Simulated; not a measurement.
# Br6TeRb2, r2SCAN: a self-consistent calculation at fixed positions

Program: an electronic-structure code (development build), plane waves with its own PAW datasets. The cell is a known structure type with other elements put in, at an estimated volume. It was generated, and needn't be a real material.

## Input

Lengths are in Å, energies in eV and positions fractional. Keys for the starting density, mixing and convergence are left out.

```yaml
crystal:
  lattice:
    - [0.0, 5.470969, 5.470969]
    - [5.470969, 0.0, 5.470969]
    - [5.470969, 5.470969, 0.0]
  atoms:
    - { symbol: Br, position: [0.7518, 0.2482, 0.2482] }
    - { symbol: Br, position: [0.2482, 0.7518, 0.2482] }
    - { symbol: Br, position: [0.2482, 0.7518, 0.7518] }
    - { symbol: Br, position: [0.7518, 0.2482, 0.7518] }
    - { symbol: Br, position: [0.2482, 0.2482, 0.7518] }
    - { symbol: Br, position: [0.7518, 0.7518, 0.2482] }
    - { symbol: Te, position: [0.0, 0.0, 0.0] }
    - { symbol: Rb, position: [0.25, 0.25, 0.25] }
    - { symbol: Rb, position: [0.75, 0.75, 0.75] }
kpoints:
  mp_grid: { grid: [3, 3, 3], shift: [0.0, 0.0, 0.0] }
magnetization:
  spin_polarized: false
scf:
  occupations: { method: fermi_dirac, width: 0.0799 }
  lower_state_search: "off"
hamiltonian:
  pseudopotentials: { kind: paw }
  xc: r2scan
basis:
  ecutwfc: 500
```

## Result

- Free energy: -30318.6494 eV per cell, -3368.7388 eV per atom (its zero depends on the PAW datasets)
- Energy extrapolated to zero smearing: -30318.6494 eV per cell
- Valence electrons: 76
- k-points at the start of the run: 4
- Spin: not polarised

Electrons near each atom are the smooth valence density's integral over a sphere (radii in Å: Br 1.40, Te 1.40, Rb 1.40). The spheres may overlap, only waves up to 11 Å⁻¹ are summed, and the values aren't ionic charges.

| Atom | Electrons |
|---|---|
| Br 1 | 6.06 |
| Br 2 | 6.06 |
| Br 3 | 6.06 |
| Br 4 | 6.06 |
| Br 5 | 6.06 |
| Br 6 | 6.06 |
| Te 7 | 13.79 |
| Rb 8 | 7.43 |
| Rb 9 | 7.43 |

Long-wave Fourier components of the smooth valence density, as its integral over the cell times exp(-iG·r), in electrons:

| h k l | d, Å | Re | Im |
|---|---|---|---|
| 0 0 1 | 6.317 | 14.0 | 0.00 |
| 0 1 0 | 6.317 | 14.0 | 0.00 |
| 1 0 0 | 6.317 | 14.0 | 0.00 |
| 1 1 1 | 6.317 | 14.0 | 0.00 |
| 0 1 1 | 5.471 | 10.3 | 0.00 |
| 1 0 1 | 5.471 | 10.3 | 0.00 |
| 1 1 0 | 5.471 | 10.3 | 0.00 |
| 0 1 -1 | 3.869 | 13.4 | 0.00 |
| 1 0 -1 | 3.869 | 13.4 | 0.00 |
| 1 1 2 | 3.869 | 13.4 | 0.00 |
| 1 2 1 | 3.869 | 13.4 | 0.00 |
| 1 -1 0 | 3.869 | 13.4 | 0.00 |
| 2 1 1 | 3.869 | 13.4 | 0.00 |
| 1 1 -1 | 3.299 | 9.84 | 0.00 |

This state isn't known to be the ground state.
